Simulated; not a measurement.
# GdI2, ωPBEh: a self-consistent calculation at fixed positions

Program: an electronic-structure code (development build), plane waves with its own PAW datasets. The cell is a known structure type with other elements put in, at an estimated volume. It was generated, and needn't be a real material.

## Input

Lengths are in Å, energies in eV and positions fractional. Keys for the starting density, mixing and convergence are left out.

```yaml
crystal:
  lattice:
    - [2.162862, 3.746181, 0.0]
    - [-2.162862, 3.746181, 0.0]
    - [0.0, 0.0, 7.111782]
  atoms:
    - { symbol: Gd, position: [0.0, 0.0, 0.0] }
    - { symbol: I, position: [0.33333, 0.33334, 0.25] }
    - { symbol: I, position: [0.66667, 0.66666, 0.75] }
kpoints:
  mp_grid: { grid: [3, 3, 2], shift: [0, 0, 0] }
magnetization:
  spin_polarized: false
scf:
  occupations: { method: fermi_dirac }
hamiltonian:
  pseudopotentials: { kind: paw }
  xc: wpbeh
basis:
  ecutwfc: 420
```

## Result

The hybrid ran on the mesh above. Its free energy and density were then corrected to a 5×5×3 mesh, by adding the change that a PBE run showed between the two meshes.

- Free energy: -24351.7190 eV per cell, -8117.2397 eV per atom (its zero depends on the PAW datasets)
- Valence electrons: 52
- Spin: not polarised

Electrons near each atom are the smooth valence density's integral over a sphere (radii in Å: Gd 1.40, I 1.40). The spheres may overlap, only waves up to 11 Å⁻¹ are summed, and the values aren't ionic charges.

| Atom | Electrons |
|---|---|
| Gd 1 | 15.97 |
| I 2 | 15.20 |
| I 3 | 15.20 |

Long-wave Fourier components of the smooth valence density, as the integral over the cell of the density times exp(-iG·r), in electrons:

| h k l | d, Å | Re | Im |
|---|---|---|---|
| 0 0 1 | 7.112 | 15.9 | 0.00 |
| 0 1 0 | 3.746 | 0.47 | 0.00 |
| 1 0 0 | 3.746 | 0.47 | 0.00 |
| 1 1 0 | 3.746 | 0.49 | 0.00 |
| 0 0 2 | 3.556 | -11.0 | 0.00 |
| 0 1 1 | 3.314 | -7.55 | 0.00 |
| 0 1 -1 | 3.314 | 30.5 | 0.00 |
| 1 0 1 | 3.314 | -7.55 | 0.00 |
| 1 0 -1 | 3.314 | 30.5 | 0.00 |
| 1 1 1 | 3.314 | 30.5 | 0.00 |
| 1 1 -1 | 3.314 | -7.54 | 0.00 |
| 0 1 2 | 2.579 | 18.0 | 0.00 |
| 0 1 -2 | 2.579 | 18.2 | 0.00 |
| 1 0 2 | 2.579 | 18.0 | 0.00 |

This state isn't known to be the ground state. Spin polarisation was switched off, and a magnetic state may lie much lower.
